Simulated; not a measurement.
# C4O3NH11, LDA: a self-consistent calculation at fixed positions

Program: an electronic-structure code (development build), plane waves with its own PAW datasets. The system is an isolated atom, molecule or cluster in a periodic box.

## Input

Lengths are in Å, energies in eV and positions fractional. Keys for the starting density, mixing and convergence are left out.

```yaml
crystal:
  lattice:
    - [14.062028, 0.0, 0.0]
    - [0.0, 16.100073, 0.0]
    - [0.0, 0.0, 16.959646]
  atoms:
    - { symbol: C, position: [0.471709518, 0.466762704, 0.627955357] }
    - { symbol: C, position: [0.538836432, 0.461313742, 0.560774716] }
    - { symbol: C, position: [0.494169839, 0.405442857, 0.501202467] }
    - { symbol: O, position: [0.571496584, 0.539103182, 0.534938839] }
    - { symbol: C, position: [0.487601025, 0.58413082, 0.504859065] }
    - { symbol: O, position: [0.483012942, 0.569471118, 0.420567356] }
    - { symbol: "N", position: [0.563344871, 0.38909986, 0.433413614] }
    - { symbol: O, position: [0.509819888, 0.348560227, 0.376831914] }
    - { symbol: H, position: [0.39907793, 0.475459126, 0.61022675] }
    - { symbol: H, position: [0.472124261, 0.415727437, 0.669105999] }
    - { symbol: H, position: [0.490005734, 0.528913212, 0.667321468] }
    - { symbol: H, position: [0.60092207, 0.427096787, 0.580407687] }
    - { symbol: H, position: [0.433190617, 0.438634855, 0.476379445] }
    - { symbol: H, position: [0.463882741, 0.355192842, 0.524282643] }
    - { symbol: H, position: [0.504295826, 0.651439773, 0.512920607] }
    - { symbol: H, position: [0.421403054, 0.567022929, 0.52624315] }
    - { symbol: H, position: [0.419280383, 0.548198239, 0.403362294] }
    - { symbol: H, position: [0.581466578, 0.446910555, 0.413350419] }
    - { symbol: H, position: [0.555958069, 0.348784391, 0.330894001] }
kpoints:
  mp_grid: { grid: [1, 1, 1], shift: [0.0, 0.0, 0.0] }
magnetization:
  spin_polarized: false
scf:
  occupations: { method: fermi_dirac }
  lower_state_search: "off"
hamiltonian:
  pseudopotentials: { kind: paw }
  xc: lda
total_charge: -1
basis:
  ecutwfc: 420
```

## Result

- Free energy: -3180.3729 eV per cell, -167.3880 eV per atom (its zero depends on the PAW datasets)
- Energy extrapolated to zero smearing: -3180.2804 eV per cell
- Valence electrons: 51
- k-points at the start of the run: 1
- Spin: not polarised

Electrons near each atom are the smooth valence density's integral over a sphere (radii in Å: C 1.06, O 0.95, N 1.02, H 0.66). The spheres may overlap, only waves up to 11 Å⁻¹ are summed, and the values aren't ionic charges.

| Atom | Electrons |
|---|---|
| C 1 | 4.61 |
| C 2 | 4.99 |
| C 3 | 4.79 |
| O 4 | 5.90 |
| C 5 | 4.76 |
| O 6 | 5.89 |
| N 7 | 5.49 |
| O 8 | 5.93 |
| H 9 | 0.89 |
| H 10 | 0.87 |
| H 11 | 0.71 |
| H 12 | 0.89 |
| H 13 | 0.87 |
| H 14 | 0.99 |
| H 15 | 0.84 |
| H 16 | 0.95 |
| H 17 | 0.95 |
| H 18 | 0.95 |
| H 19 | 0.94 |

Long-wave Fourier components of the smooth valence density, as its integral over the cell times exp(-iG·r), in electrons:

| h k l | d, Å | Re | Im |
|---|---|---|---|
| 0 0 1 | 16.960 | -42.8 | -2.22 |
| 0 1 0 | 16.100 | -42.0 | -7.73 |
| 1 0 0 | 14.062 | -47.0 | 3.04 |
| 0 1 1 | 11.677 | 32.8 | 5.14 |
| 0 1 -1 | 11.677 | 39.0 | 5.58 |
| 1 0 1 | 10.825 | 40.8 | -0.71 |
| 1 0 -1 | 10.825 | 39.1 | -5.36 |
| 1 1 0 | 10.591 | 40.8 | 4.78 |
| 1 -1 0 | 10.591 | 37.2 | -9.74 |
| 1 1 1 | 8.983 | -32.4 | -3.69 |
| 1 1 -1 | 8.983 | -37.2 | -1.24 |
| 1 -1 1 | 8.983 | -35.3 | 8.95 |
| 1 -1 -1 | 8.983 | -28.5 | 6.24 |
| 0 0 2 | 8.480 | 25.3 | 3.98 |

This state isn't known to be the ground state.
